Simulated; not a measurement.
# Br4Ge4S4, PBE: a self-consistent calculation at fixed positions

Program: an electronic-structure code (development build), plane waves with its own PAW datasets. The cell is a known structure type with other elements put in, then strained and with its atoms displaced. It was generated, and needn't be a real material.

## Input

Lengths are in Å, energies in eV and positions fractional. Keys for the starting density, mixing and convergence are left out.

```yaml
crystal:
  lattice:
    - [6.788532, 0.024273, 0.017109]
    - [-1.066129, 6.66893, -0.00363]
    - [0.01738, -0.000913, 6.903019]
  atoms:
    - { symbol: Br, position: [0.089439, 0.324764, 0.135301] }
    - { symbol: Br, position: [0.903959, 0.19328, 0.645257] }
    - { symbol: Br, position: [0.97413, 0.683669, 0.847173] }
    - { symbol: Br, position: [0.076777, 0.735301, 0.35197] }
    - { symbol: Ge, position: [0.305307, 0.206998, 0.48304] }
    - { symbol: Ge, position: [0.698369, 0.302611, 0.97404] }
    - { symbol: Ge, position: [0.685281, 0.801495, 0.542997] }
    - { symbol: Ge, position: [0.342039, 0.722987, 0.028808] }
    - { symbol: S, position: [0.503734, 0.998864, 0.237973] }
    - { symbol: S, position: [0.447753, 0.538163, 0.774564] }
    - { symbol: S, position: [0.425691, 0.031399, 0.741922] }
    - { symbol: S, position: [0.571292, 0.502991, 0.254378] }
kpoints:
  mp_grid: { grid: [3, 3, 3], shift: [0.5, 0.0, 0.5] }
magnetization:
  spin_polarized: false
scf:
  occupations: { method: fermi_dirac }
  lower_state_search: "off"
hamiltonian:
  pseudopotentials: { kind: paw }
  xc: pbe
basis:
  ecutwfc: 420
```

## Result

- Free energy: -31920.7578 eV per cell, -2660.0631 eV per atom (its zero depends on the PAW datasets)
- Energy extrapolated to zero smearing: -31920.5961 eV per cell
- Valence electrons: 108
- k-points at the start of the run: 14
- Spin: not polarised

Electrons near each atom are the smooth valence density's integral over a sphere (radii in Å: Br 1.40, Ge 1.40, S 1.32). The spheres may overlap, only waves up to 11 Å⁻¹ are summed, and the values aren't ionic charges.

| Atom | Electrons |
|---|---|
| Br 1 | 5.97 |
| Br 2 | 5.96 |
| Br 3 | 5.97 |
| Br 4 | 5.94 |
| Ge 5 | 12.44 |
| Ge 6 | 12.38 |
| Ge 7 | 12.29 |
| Ge 8 | 12.57 |
| S 9 | 5.11 |
| S 10 | 5.16 |
| S 11 | 5.15 |
| S 12 | 5.07 |

Long-wave Fourier components of the smooth valence density, as its integral over the cell times exp(-iG·r), in electrons:

| h k l | d, Å | Re | Im |
|---|---|---|---|
| 0 0 1 | 6.903 | 1.07 | 2.08 |
| 1 0 0 | 6.707 | -18.3 | -2.09 |
| 0 1 0 | 6.673 | -2.33 | 1.12 |
| 1 -1 0 | 5.144 | -4.62 | 0.56 |
| 1 0 1 | 4.822 | -10.6 | 0.69 |
| 1 0 -1 | 4.799 | 7.16 | -0.48 |
| 0 1 -1 | 4.798 | -16.3 | -1.66 |
| 0 1 1 | 4.797 | -15.8 | 2.96 |
| 1 1 0 | 4.403 | -2.12 | -3.97 |
| 1 -1 1 | 4.133 | -32.2 | 2.06 |
| 1 -1 -1 | 4.117 | -30.3 | -1.09 |
| 1 1 1 | 3.717 | 33.8 | -3.42 |
| 1 1 -1 | 3.707 | 35.4 | -5.07 |
| 0 0 2 | 3.451 | 21.8 | -3.31 |

This state isn't known to be the ground state.
